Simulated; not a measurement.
# Os2Hf2, PBE: a self-consistent calculation at fixed positions

Program: an electronic-structure code (development build), plane waves with its own PAW datasets. The cell is strained, with displaced atoms. It was generated, and needn't be a real material.

## Input

Lengths are in Å, energies in eV and positions fractional. Keys for the starting density, mixing and convergence are left out.

```yaml
crystal:
  lattice:
    - [3.209281, -0.098301, -3.277357]
    - [-0.027378, 3.247149, 0.070923]
    - [3.186097, 0.043545, 3.254173]
  atoms:
    - { symbol: Os, position: [0.955812, 0.549316, 0.49193] }
    - { symbol: Os, position: [0.510909, 0.497021, 0.990245] }
    - { symbol: Hf, position: [0.00132, 0.998745, 0.985003] }
    - { symbol: Hf, position: [0.503424, 0.049755, 0.498942] }
kpoints:
  mp_grid: { grid: [4, 6, 4], shift: [0.0, 0.5, 0.0] }
magnetization:
  spin_polarized: false
scf:
  occupations: { method: fermi_dirac }
  lower_state_search: "off"
hamiltonian:
  pseudopotentials: { kind: paw }
  xc: pbe
basis:
  ecutwfc: 420
```

## Result

- Free energy: -54213.8804 eV per cell, -13553.4701 eV per atom (its zero depends on the PAW datasets)
- Energy extrapolated to zero smearing: -54213.8681 eV per cell
- Valence electrons: 84
- k-points at the start of the run: 48
- Spin: not polarised

Electrons near each atom are the smooth valence density's integral over a sphere (radii in Å: Os 1.40, Hf 1.40). The spheres may overlap, only waves up to 11 Å⁻¹ are summed, and the values aren't ionic charges.

| Atom | Electrons |
|---|---|
| Os 1 | 15.03 |
| Os 2 | 15.00 |
| Hf 3 | 24.27 |
| Hf 4 | 24.34 |

Long-wave Fourier components of the smooth valence density, as its integral over the cell times exp(-iG·r), in electrons:

| h k l | d, Å | Re | Im |
|---|---|---|---|
| 1 0 0 | 4.583 | -0.46 | 4.58 |
| 0 0 1 | 4.553 | -0.11 | 2.01 |
| 1 0 -1 | 3.263 | 17.2 | -3.37 |
| 0 1 0 | 3.244 | 16.5 | -2.68 |
| 1 0 1 | 3.197 | 17.3 | -1.80 |
| 1 -1 0 | 2.703 | 2.01 | -10.1 |
| 0 1 1 | 2.665 | 0.42 | 3.76 |
| 0 1 -1 | 2.619 | 0.24 | 1.17 |
| 1 1 0 | 2.596 | 0.85 | 5.06 |
| 1 -1 -1 | 2.353 | 40.4 | 4.88 |
| 1 -1 1 | 2.297 | 39.0 | 8.88 |
| 2 0 0 | 2.291 | 39.8 | 1.68 |
| 0 0 2 | 2.276 | 40.2 | 4.21 |
| 1 1 1 | 2.259 | 39.3 | -2.95 |

This state isn't known to be the ground state.
